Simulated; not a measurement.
# Na6Al2P4, r2SCAN: a self-consistent calculation at fixed positions

Program: an electronic-structure code (development build), plane waves with its own PAW datasets. The cell is a slab in vacuum. It was generated, and needn't be a real material.

## Input

Lengths are in Å, energies in eV and positions fractional. Keys for the starting density, mixing and convergence are left out.

```yaml
crystal:
  lattice:
    - [6.450445, 0.0, 0.0]
    - [3.187232, 7.071592, 0.0]
    - [0.0, 0.0, 21.28529023]
  atoms:
    - { symbol: Na, position: [0.621779, 0.747811, 0.55928912] }
    - { symbol: Na, position: [0.55057, 0.913502, 0.43572089] }
    - { symbol: Al, position: [0.105658, 0.744609, 0.56249069] }
    - { symbol: Al, position: [0.021452, 0.924008, 0.43334999] }
    - { symbol: P, position: [0.181829, 0.995823, 0.52436808] }
    - { symbol: P, position: [0.946333, 0.666182, 0.47607487] }
    - { symbol: P, position: [0.425584, 0.480601, 0.60066319] }
    - { symbol: P, position: [0.711315, 0.166498, 0.39933682] }
    - { symbol: Na, position: [0.121243, 0.34446, 0.57942662] }
    - { symbol: Na, position: [0.02829, 0.332768, 0.41884909] }
    - { symbol: Na, position: [0.708685, 0.162033, 0.54953001] }
    - { symbol: Na, position: [0.424203, 0.503879, 0.45339962] }
kpoints:
  mp_grid: { grid: [3, 3, 1], shift: [0.5, 0.0, 0.0] }
magnetization:
  spin_polarized: false
scf:
  occupations: { method: fermi_dirac, width: 0.0297 }
  lower_state_search: "off"
hamiltonian:
  pseudopotentials: { kind: paw }
  xc: r2scan
efield:
  axis: 3
  dipole_correction: true
basis:
  ecutwfc: 500
```

## Result

- Free energy: -13051.4889 eV per cell, -1087.6241 eV per atom (its zero depends on the PAW datasets)
- Energy extrapolated to zero smearing: -13051.4866 eV per cell
- Valence electrons: 80
- k-points at the start of the run: 5
- Spin: not polarised

Electrons near each atom are the smooth valence density's integral over a sphere (radii in Å: Na 1.40, Al 1.40, P 1.39). The spheres may overlap, only waves up to 11 Å⁻¹ are summed, and the values aren't ionic charges.

| Atom | Electrons |
|---|---|
| Na 1 | 8.36 |
| Na 2 | 8.39 |
| Al 3 | 2.25 |
| Al 4 | 2.27 |
| P 5 | 4.60 |
| P 6 | 4.67 |
| P 7 | 4.37 |
| P 8 | 4.45 |
| Na 9 | 8.31 |
| Na 10 | 8.25 |
| Na 11 | 8.31 |
| Na 12 | 8.28 |

Long-wave Fourier components of the smooth valence density, as the integral over the cell of the density times exp(-iG·r), in electrons:

| h k l | d, Å | Re | Im |
|---|---|---|---|
| 0 0 1 | 21.285 | -72.1 | -0.23 |
| 0 0 2 | 10.643 | 51.2 | 0.28 |
| 0 0 3 | 7.095 | -24.4 | -0.07 |
| 0 1 0 | 7.072 | -3.91 | -5.75 |
| 0 1 1 | 6.711 | 1.79 | 0.86 |
| 0 1 -1 | 6.711 | 4.24 | 7.21 |
| 0 1 2 | 5.890 | 0.65 | 4.36 |
| 0 1 -2 | 5.890 | -2.13 | -3.76 |
| 1 0 0 | 5.881 | -4.84 | 3.64 |
| 1 1 0 | 5.857 | -5.40 | 0.24 |
| 1 0 1 | 5.668 | 6.80 | -4.33 |
| 1 0 -1 | 5.668 | 2.34 | -2.47 |
| 1 1 1 | 5.647 | 4.52 | 0.17 |
| 1 1 -1 | 5.647 | 5.48 | -0.23 |

This state isn't known to be the ground state.
